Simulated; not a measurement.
# CoO3Ca2, a composed functional +U: a self-consistent calculation at fixed positions

Program: an electronic-structure code (development build), plane waves with its own PAW datasets. The cell is strained, with displaced atoms. It was generated, and needn't be a real material.

## Input

Lengths are in Å, energies in eV and positions fractional. Keys for the starting density, mixing and convergence are left out.

```yaml
crystal:
  lattice:
    - [2.486078, 2.301039, -0.014674]
    - [2.40404, -2.214039, 0.024902]
    - [1.530514, 0.120835, -10.863376]
  atoms:
    - { symbol: Co, position: [0.720821, 0.687127, 0.497744] }
    - { symbol: O, position: [0.173093, 0.195794, 0.495165] }
    - { symbol: O, position: [0.807284, 0.827849, 0.322317] }
    - { symbol: Ca, position: [0.279618, 0.31195, 0.262473] }
    - { symbol: Ca, position: [0.200274, 0.179259, 0.715057] }
    - { symbol: O, position: [0.672089, 0.743483, 0.646601] }
kpoints:
  mp_grid: { grid: [5, 6, 2], shift: [0.0, 0.5, 0.0] }
magnetization:
  spin_polarized: false
scf:
  occupations: { method: cold, width: 0.1079 }
  lower_state_search: "off"
hamiltonian:
  pseudopotentials: { kind: paw }
  xc:
    exchange: { pbe: { weight: 1.0, kappa: 1.155, mu: 0.1865 } }
    correlation: pbesol
  hubbard: { projectors: atomic, sites: [{ species: Co, l: d, u_eff: 3.91 }] }
total_charge: -1
basis:
  ecutwfc: 420
```

## Result

- Free energy: -10441.4444 eV per cell, -1740.2407 eV per atom (its zero depends on the PAW datasets)
- Energy extrapolated to zero smearing: -10441.4434 eV per cell
- Valence electrons: 56
- k-points at the start of the run: 30
- Spin: not polarised

Electrons near each atom are the smooth valence density's integral over a sphere (radii in Å: Co 1.39, O 0.95, Ca 1.40). The spheres may overlap, only waves up to 11 Å⁻¹ are summed, and the values aren't ionic charges.

| Atom | Electrons |
|---|---|
| Co 1 | 17.47 |
| O 2 | 5.54 |
| O 3 | 5.68 |
| Ca 4 | 8.59 |
| Ca 5 | 8.65 |
| O 6 | 5.84 |

Eigenvalues of the Hubbard occupation matrices (for one spin):

- Co 1 3d: 0.40 0.62 0.97 0.99 0.99

Long-wave Fourier components of the smooth valence density, as its integral over the cell times exp(-iG·r), in electrons:

| h k l | d, Å | Re | Im |
|---|---|---|---|
| 0 0 1 | 10.865 | -31.4 | -1.22 |
| 0 0 2 | 5.433 | 0.91 | -2.28 |
| 0 0 3 | 3.622 | -3.16 | 3.14 |
| 1 0 0 | 3.357 | 0.02 | 5.71 |
| 1 0 1 | 3.310 | 0.91 | -11.9 |
| 0 1 0 | 3.248 | -1.10 | 5.61 |
| 0 1 1 | 3.182 | 1.98 | -7.98 |
| 1 0 -1 | 3.114 | 0.05 | -10.6 |
| 0 1 -1 | 3.046 | 2.36 | -12.8 |
| 1 0 2 | 3.005 | -2.15 | 17.4 |
| 0 1 2 | 2.890 | -4.79 | 13.4 |
| 1 0 -2 | 2.727 | -0.18 | 11.7 |
| 0 0 4 | 2.716 | 19.8 | 1.72 |
| 0 1 -2 | 2.695 | -4.29 | 12.0 |

This state isn't known to be the ground state.
